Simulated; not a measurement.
# Zr4O4S4, PBE: a self-consistent calculation at fixed positions

Program: an electronic-structure code (development build), plane waves with its own PAW datasets. The cell is strained, with displaced atoms. It was generated, and needn't be a real material.

## Input

Lengths are in Å, energies in eV and positions fractional. Keys for the starting density, mixing and convergence are left out.

```yaml
crystal:
  lattice:
    - [5.713896, 0.020824, 0.182976]
    - [0.020824, 5.62354, 0.108321]
    - [0.182976, 0.108321, 5.767099]
  atoms:
    - { symbol: Zr, position: [0.311766, 0.310044, 0.301181] }
    - { symbol: Zr, position: [0.189407, 0.688604, 0.8069] }
    - { symbol: Zr, position: [0.802155, 0.201559, 0.68827] }
    - { symbol: Zr, position: [0.684669, 0.814472, 0.19505] }
    - { symbol: O, position: [0.932909, 0.919416, 0.928224] }
    - { symbol: O, position: [0.568618, 0.07921, 0.435283] }
    - { symbol: O, position: [0.424616, 0.564, 0.075153] }
    - { symbol: O, position: [0.073539, 0.424291, 0.569854] }
    - { symbol: S, position: [0.574735, 0.572808, 0.576935] }
    - { symbol: S, position: [0.932979, 0.424203, 0.07028] }
    - { symbol: S, position: [0.07523, 0.930814, 0.434956] }
    - { symbol: S, position: [0.432083, 0.077687, 0.930988] }
kpoints:
  mp_grid: { grid: [3, 3, 3], shift: [0.5, 0.0, 0.5] }
magnetization:
  spin_polarized: false
scf:
  occupations: { method: fermi_dirac }
  lower_state_search: "off"
hamiltonian:
  pseudopotentials: { kind: paw }
  xc: pbe
basis:
  ecutwfc: 420
```

## Result

- Free energy: -22632.4514 eV per cell, -1886.0376 eV per atom (its zero depends on the PAW datasets)
- Energy extrapolated to zero smearing: -22632.4514 eV per cell
- Valence electrons: 96
- k-points at the start of the run: 14
- Spin: not polarised

Electrons near each atom are the smooth valence density's integral over a sphere (radii in Å: Zr 1.40, O 0.95, S 1.32). The spheres may overlap, only waves up to 11 Å⁻¹ are summed, and the values aren't ionic charges.

| Atom | Electrons |
|---|---|
| Zr 1 | 10.28 |
| Zr 2 | 10.13 |
| Zr 3 | 10.13 |
| Zr 4 | 10.06 |
| O 5 | 5.74 |
| O 6 | 5.72 |
| O 7 | 5.75 |
| O 8 | 5.74 |
| S 9 | 5.55 |
| S 10 | 5.51 |
| S 11 | 5.51 |
| S 12 | 5.54 |

Long-wave Fourier components of the smooth valence density, as the integral over the cell of the density times exp(-iG·r), in electrons:

| h k l | d, Å | Re | Im |
|---|---|---|---|
| 0 0 1 | 5.755 | -0.22 | 0.09 |
| 1 0 0 | 5.705 | -0.72 | -0.38 |
| 0 1 0 | 5.620 | -0.77 | -1.02 |
| 1 0 1 | 4.187 | -0.44 | 12.1 |
| 0 1 1 | 4.099 | -0.64 | 11.7 |
| 1 1 0 | 4.015 | -0.13 | 12.9 |
| 1 -1 0 | 3.993 | -0.63 | 11.4 |
| 0 1 -1 | 3.947 | 0.01 | 12.4 |
| 1 0 -1 | 3.929 | 0.64 | -13.1 |
| 1 1 1 | 3.409 | 2.99 | 19.7 |
| 1 -1 1 | 3.308 | 4.91 | -18.6 |
| 1 -1 -1 | 3.254 | 3.00 | 18.5 |
| 1 1 -1 | 3.188 | 3.08 | -16.8 |
| 0 0 2 | 2.878 | 0.65 | -1.04 |

This state isn't known to be the ground state.
